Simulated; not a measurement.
# S4Nb4Sb2, a composed functional: a self-consistent calculation at fixed positions

Program: an electronic-structure code (development build), plane waves with its own PAW datasets. The cell is a known structure type with other elements put in, then strained and with its atoms displaced. It was generated, and needn't be a real material.

## Input

Lengths are in Å, energies in eV and positions fractional. Keys for the starting density, mixing and convergence are left out.

```yaml
crystal:
  lattice:
    - [6.436969, 0.03631, 0.019504]
    - [0.017752, 3.114024, -0.002151]
    - [-2.43633, -0.01999, 8.948688]
  atoms:
    - { symbol: S, position: [0.279076, 0.261462, 0.990178] }
    - { symbol: S, position: [0.720738, 0.745621, 0.008613] }
    - { symbol: Nb, position: [0.668694, 0.243893, 0.478032] }
    - { symbol: Nb, position: [0.328326, 0.736448, 0.51621] }
    - { symbol: Sb, position: [0.994159, 0.242242, 0.339031] }
    - { symbol: Sb, position: [0.001803, 0.754385, 0.659337] }
    - { symbol: S, position: [0.523544, 0.258773, 0.694862] }
    - { symbol: S, position: [0.482395, 0.760167, 0.320126] }
    - { symbol: Nb, position: [0.903335, 0.261378, 0.893452] }
    - { symbol: Nb, position: [0.105643, 0.729415, 0.112251] }
kpoints:
  mp_grid: { grid: [3, 6, 2], shift: [0.5, 0.5, 0.5] }
magnetization:
  spin_polarized: false
scf:
  occupations: { method: fermi_dirac }
  lower_state_search: "off"
hamiltonian:
  pseudopotentials: { kind: paw }
  xc: { exchange: r2scan, correlation: pbe }
basis:
  ecutwfc: 500
```

## Result

- Free energy: -34880.0555 eV per cell, -3488.0056 eV per atom (its zero depends on the PAW datasets)
- Energy extrapolated to zero smearing: -34879.9787 eV per cell
- Valence electrons: 106
- k-points at the start of the run: 18
- Spin: not polarised

Electrons near each atom are the smooth valence density's integral over a sphere (radii in Å: S 1.32, Nb 1.40, Sb 1.40). The spheres may overlap, only waves up to 11 Å⁻¹ are summed, and the values aren't ionic charges.

| Atom | Electrons |
|---|---|
| S 1 | 5.66 |
| S 2 | 5.63 |
| Nb 3 | 11.94 |
| Nb 4 | 11.84 |
| Sb 5 | 13.41 |
| Sb 6 | 13.40 |
| S 7 | 5.69 |
| S 8 | 5.94 |
| Nb 9 | 11.85 |
| Nb 10 | 11.83 |

Long-wave Fourier components of the smooth valence density, as its integral over the cell times exp(-iG·r), in electrons:

| h k l | d, Å | Re | Im |
|---|---|---|---|
| 0 0 1 | 8.956 | -13.4 | -0.59 |
| 1 0 0 | 6.216 | 21.3 | -0.07 |
| 1 0 -1 | 5.870 | 17.8 | -0.26 |
| 1 0 1 | 4.580 | 5.23 | -0.27 |
| 0 0 2 | 4.478 | 14.8 | 1.03 |
| 1 0 -2 | 4.185 | 2.15 | 0.60 |
| 1 0 2 | 3.255 | -20.3 | -0.79 |
| 2 0 -1 | 3.205 | 1.84 | -0.69 |
| 0 1 0 | 3.114 | -1.32 | -0.04 |
| 2 0 0 | 3.108 | 15.1 | -0.15 |
| 1 0 -3 | 3.014 | 14.8 | -0.72 |
| 0 0 3 | 2.985 | 8.58 | -0.74 |
| 0 1 -1 | 2.942 | 1.83 | -0.20 |
| 0 1 1 | 2.940 | -4.60 | -0.76 |

This state isn't known to be the ground state.
